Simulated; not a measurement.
# PPr, PBE: a self-consistent calculation at fixed positions

Program: an electronic-structure code (development build), plane waves with its own PAW datasets. The cell is a known structure type with other elements put in, then strained and with its atoms displaced. It was generated, and needn't be a real material.

## Input

Lengths are in Å, energies in eV and positions fractional. Keys for the starting density, mixing and convergence are left out.

```yaml
crystal:
  lattice:
    - [3.74836, -0.00142, 0.053525]
    - [-0.00142, 3.781128, 0.033882]
    - [0.053525, 0.033882, 3.758984]
  atoms:
    - { symbol: P, position: [0.997352, 0.009398, 0.010505] }
    - { symbol: Pr, position: [0.493255, 0.492032, 0.484415] }
kpoints:
  mp_grid: { grid: [5, 5, 5], shift: [0.0, 0.0, 0.0] }
magnetization:
  spin_polarized: false
scf:
  occupations: { method: fermi_dirac }
  lower_state_search: "off"
hamiltonian:
  pseudopotentials: { kind: paw }
  xc: pbe
basis:
  ecutwfc: 420
```

## Result

- Free energy: -7691.7401 eV per cell, -3845.8700 eV per atom (its zero depends on the PAW datasets)
- Energy extrapolated to zero smearing: -7691.5059 eV per cell
- Valence electrons: 18
- k-points at the start of the run: 63
- Spin: not polarised

Electrons near each atom are the smooth valence density's integral over a sphere (radii in Å: P 1.39, Pr 1.40). The spheres may overlap, only waves up to 11 Å⁻¹ are summed, and the values aren't ionic charges.

| Atom | Electrons |
|---|---|
| P 1 | 4.31 |
| Pr 2 | 10.33 |

Long-wave Fourier components of the smooth valence density, as its integral over the cell times exp(-iG·r), in electrons:

| h k l | d, Å | Re | Im |
|---|---|---|---|
| 0 1 0 | 3.781 | -4.58 | -0.55 |
| 0 0 1 | 3.757 | -4.53 | -0.92 |
| 1 0 0 | 3.747 | -4.54 | -0.27 |
| 1 0 1 | 2.692 | 6.05 | 0.60 |
| 0 1 1 | 2.689 | 6.01 | 0.53 |
| 1 -1 0 | 2.663 | 5.95 | 0.06 |
| 1 1 0 | 2.660 | 5.91 | 0.38 |
| 0 1 -1 | 2.641 | 5.84 | -0.21 |
| 1 0 -1 | 2.616 | 5.71 | -0.15 |
| 1 1 1 | 2.205 | -2.69 | -0.66 |
| 1 -1 1 | 2.180 | -2.70 | -0.28 |
| 1 -1 -1 | 2.165 | -2.68 | 0.39 |
| 1 1 -1 | 2.138 | -2.65 | 0.03 |
| 0 2 0 | 1.890 | 2.11 | 0.19 |

This state isn't known to be the ground state.
